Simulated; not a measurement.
# Ho2Pt6, PBE: a self-consistent calculation at fixed positions

Program: an electronic-structure code (development build), plane waves with its own PAW datasets. The cell matches entry 2310228 of the Crystallography Open Database, at 1.028 times its volume per atom.

## Input

Lengths are in Å, energies in eV and positions fractional. Keys for the starting density, mixing and convergence are left out.

```yaml
crystal:
  lattice:
    - [8.18960339, 0.0, 0.0]
    - [0.0, 4.0948017, 0.0]
    - [0.0, 0.0, 4.0948017]
  atoms:
    - { symbol: Ho, position: [0.0, 0.0, 0.0], spin: 4.0 }
    - { symbol: Ho, position: [0.5, 0.0, 0.0], spin: -4.0 }
    - { symbol: Pt, position: [0.0, 0.5, 0.5], spin: 0.0 }
    - { symbol: Pt, position: [0.5, 0.5, 0.5], spin: 0.0 }
    - { symbol: Pt, position: [0.25, 0.0, 0.5], spin: 0.0 }
    - { symbol: Pt, position: [0.75, 0.0, 0.5], spin: 0.0 }
    - { symbol: Pt, position: [0.25, 0.5, 0.0], spin: 0.0 }
    - { symbol: Pt, position: [0.75, 0.5, 0.0], spin: 0.0 }
kpoints:
  mp_grid: { grid: [3, 5, 5], shift: [0.5, 0.0, 0.0] }
magnetization:
  spin_polarized: true
scf:
  occupations: { method: fermi_dirac }
hamiltonian:
  pseudopotentials: { kind: paw }
  xc: pbe
basis:
  ecutwfc: 420
```

## Result

- Free energy: -97783.9774 eV per cell, -12222.9972 eV per atom (its zero depends on the PAW datasets)
- Energy extrapolated to zero smearing: -97783.8792 eV per cell
- Valence electrons: 150
- k-points at the start of the run: 38 (the crystal's symmetry wasn't imposed)
- Spin: collinear
- Total spin moment of the cell: about 0.0 μB

Electrons near each atom are the smooth valence density's integral over a sphere (radii in Å: Ho 1.40, Pt 1.40). The spheres may overlap, only waves up to 11 Å⁻¹ are summed, and the values aren't ionic charges. The spin moments are the program's own, from other spheres that don't overlap.

| Atom | Electrons | Spin moment, μB |
|---|---|---|
| Ho 1 | 19.10 | 3.85 |
| Ho 2 | 19.10 | -3.85 |
| Pt 3 | 17.00 | 0.04 |
| Pt 4 | 17.00 | -0.04 |
| Pt 5 | 17.01 | 0.00 |
| Pt 6 | 17.01 | 0.00 |
| Pt 7 | 17.01 | 0.00 |
| Pt 8 | 17.01 | 0.00 |

Long-wave Fourier components of the smooth valence density, as its integral over the cell times exp(-iG·r), in electrons:

| h k l | d, Å | Re | Im |
|---|---|---|---|
| 0 0 1 | 4.095 | 5.05 | 0.00 |
| 0 1 0 | 4.095 | 5.05 | 0.00 |
| 2 0 0 | 4.095 | 5.04 | 0.00 |
| 0 1 1 | 2.896 | 5.24 | 0.00 |
| 0 1 -1 | 2.896 | 5.24 | 0.00 |
| 2 0 1 | 2.896 | 5.25 | 0.00 |
| 2 0 -1 | 2.896 | 5.24 | 0.00 |
| 2 1 0 | 2.896 | 5.24 | 0.00 |
| 2 -1 0 | 2.896 | 5.25 | 0.00 |
| 2 1 1 | 2.364 | 71.6 | 0.00 |
| 2 1 -1 | 2.364 | 71.6 | 0.00 |
| 2 -1 1 | 2.364 | 71.6 | 0.00 |
| 2 -1 -1 | 2.364 | 71.6 | 0.00 |
| 0 0 2 | 2.047 | 58.8 | 0.00 |

This state isn't known to be the ground state. An open f shell has many self-consistent states, and a run often ends in a higher one.
